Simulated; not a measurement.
# Ba4Zn2P4, PBE: a self-consistent calculation at fixed positions

Program: an electronic-structure code (development build), plane waves with its own PAW datasets. The cell is strained, with displaced atoms. It was generated, and needn't be a real material.

## Input

Lengths are in Å, energies in eV and positions fractional. Keys for the starting density, mixing and convergence are left out.

```yaml
crystal:
  lattice:
    - [0.018673, 0.009574, 6.388213]
    - [6.752877, 0.000856, 0.019758]
    - [3.367932, 6.639961, -3.1744]
  atoms:
    - { symbol: Ba, position: [0.332134, 0.806258, 0.723797] }
    - { symbol: Ba, position: [0.629517, 0.166821, 0.27957] }
    - { symbol: Ba, position: [0.175655, 0.552851, 0.312338] }
    - { symbol: Ba, position: [0.865388, 0.442506, 0.726311] }
    - { symbol: Zn, position: [0.25719, 0.977634, 0.007843] }
    - { symbol: Zn, position: [0.777143, 0.003009, 0.00043] }
    - { symbol: P, position: [0.119981, 0.069337, 0.214433] }
    - { symbol: P, position: [0.902645, 0.894891, 0.791458] }
    - { symbol: P, position: [0.389698, 0.320369, 0.781703] }
    - { symbol: P, position: [0.599632, 0.704013, 0.202046] }
kpoints:
  mp_grid: { grid: [3, 3, 3], shift: [0.0, 0.0, 0.5] }
magnetization:
  spin_polarized: false
scf:
  occupations: { method: fermi_dirac }
  lower_state_search: "off"
hamiltonian:
  pseudopotentials: { kind: paw }
  xc: pbe
basis:
  ecutwfc: 420
```

## Result

- Free energy: -33467.7838 eV per cell, -3346.7784 eV per atom (its zero depends on the PAW datasets)
- Energy extrapolated to zero smearing: -33467.7800 eV per cell
- Valence electrons: 84
- k-points at the start of the run: 14
- Spin: not polarised

Electrons near each atom are the smooth valence density's integral over a sphere (radii in Å: Ba 1.40, Zn 1.40, P 1.39). The spheres may overlap, only waves up to 11 Å⁻¹ are summed, and the values aren't ionic charges.

| Atom | Electrons |
|---|---|
| Ba 1 | 7.39 |
| Ba 2 | 7.37 |
| Ba 3 | 7.41 |
| Ba 4 | 7.38 |
| Zn 5 | 11.45 |
| Zn 6 | 11.33 |
| P 7 | 4.51 |
| P 8 | 4.47 |
| P 9 | 4.44 |
| P 10 | 4.48 |

Long-wave Fourier components of the smooth valence density, as its integral over the cell times exp(-iG·r), in electrons:

| h k l | d, Å | Re | Im |
|---|---|---|---|
| 0 0 1 | 6.644 | 19.4 | 0.08 |
| 0 1 1 | 6.021 | 20.1 | -1.61 |
| 0 1 0 | 6.019 | 17.9 | 2.66 |
| 1 0 0 | 5.764 | 0.71 | -2.88 |
| 1 0 -1 | 5.751 | 1.38 | -1.72 |
| 1 1 0 | 4.654 | 5.88 | 1.56 |
| 1 -1 -1 | 4.627 | 0.78 | -0.29 |
| 1 1 1 | 3.816 | 8.97 | -1.11 |
| 1 1 -1 | 3.808 | -4.08 | -2.27 |
| 1 -1 0 | 3.801 | -7.46 | 0.38 |
| 1 -1 -2 | 3.794 | 8.42 | 2.02 |
| 0 1 2 | 3.704 | 22.1 | -1.56 |
| 0 1 -1 | 3.703 | 23.7 | 3.43 |
| 1 0 1 | 3.645 | 0.34 | 3.40 |

This state isn't known to be the ground state.
